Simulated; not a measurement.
# Se2Ho4O4Si, r2SCAN: a self-consistent calculation at fixed positions

Program: an electronic-structure code (development build), plane waves with its own PAW datasets. The cell is a crystal's, with a point defect. It was generated, and needn't be a real material.

## Input

Lengths are in Å, energies in eV and positions fractional. Keys for the starting density, mixing and convergence are left out.

```yaml
crystal:
  lattice:
    - [5.972377, 3.446329, 0.002457]
    - [-1.990935, 3.446576, 0.000869]
    - [0.001396, 0.002571, 6.994277]
  atoms:
    - { symbol: Se, position: [0.986725, 0.015117, 0.992853] }
    - { symbol: Se, position: [0.490704, 0.535666, 0.99597] }
    - { symbol: Ho, position: [0.143358, 0.480593, 0.292039] }
    - { symbol: Ho, position: [0.675165, 0.010998, 0.274752] }
    - { symbol: Ho, position: [0.352805, 0.970745, 0.704546] }
    - { symbol: Ho, position: [0.850032, 0.52371, 0.719789] }
    - { symbol: O, position: [0.153297, 0.502312, 0.634015] }
    - { symbol: O, position: [0.641547, 0.996484, 0.609167] }
    - { symbol: O, position: [0.325435, 0.003905, 0.365684] }
    - { symbol: O, position: [0.853664, 0.48258, 0.384388] }
    - { symbol: Si, position: [0.360726, 0.061716, 0.058532] }
kpoints:
  mp_grid: { grid: [3, 5, 3], shift: [0.0, 0.5, 0.0] }
magnetization:
  spin_polarized: false
scf:
  occupations: { method: fermi_dirac, width: 0.0346 }
  lower_state_search: standard
hamiltonian:
  pseudopotentials: { kind: paw }
  xc: r2scan
basis:
  ecutwfc: 500
```

## Result

- Free energy: -59195.4638 eV per cell, -5381.4058 eV per atom (its zero depends on the PAW datasets)
- Energy extrapolated to zero smearing: -59195.3102 eV per cell
- Valence electrons: 144
- k-points at the start of the run: 23
- Spin: not polarised

Electrons near each atom are the smooth valence density's integral over a sphere (radii in Å: Se 1.40, Ho 1.40, O 0.95, Si 1.40). The spheres may overlap, only waves up to 11 Å⁻¹ are summed, and the values aren't ionic charges.

| Atom | Electrons |
|---|---|
| Se 1 | 15.18 |
| Se 2 | 15.47 |
| Ho 3 | 19.09 |
| Ho 4 | 18.95 |
| Ho 5 | 19.14 |
| Ho 6 | 18.89 |
| O 7 | 5.68 |
| O 8 | 5.69 |
| O 9 | 5.65 |
| O 10 | 5.72 |
| Si 11 | 4.04 |

Long-wave Fourier components of the smooth valence density, as its integral over the cell times exp(-iG·r), in electrons:

| h k l | d, Å | Re | Im |
|---|---|---|---|
| 0 0 1 | 6.994 | -0.81 | -0.43 |
| 1 0 0 | 6.895 | 1.49 | -0.58 |
| 1 0 1 | 4.912 | -1.29 | -1.41 |
| 1 0 -1 | 4.909 | -3.24 | 2.64 |
| 0 1 0 | 3.980 | 2.14 | 2.56 |
| 0 0 2 | 3.497 | -28.0 | -0.83 |
| 0 1 1 | 3.460 | -6.56 | -1.20 |
| 0 1 -1 | 3.459 | 10.1 | 2.69 |
| 1 -1 0 | 3.448 | -22.0 | 6.18 |
| 2 0 0 | 3.448 | -4.44 | 5.97 |
| 1 1 0 | 3.446 | -22.1 | -3.17 |
| 1 0 2 | 3.120 | -3.42 | 4.03 |
| 1 0 -2 | 3.118 | -2.43 | -7.61 |
| 2 0 1 | 3.093 | -7.06 | 8.98 |

This state isn't known to be the ground state.
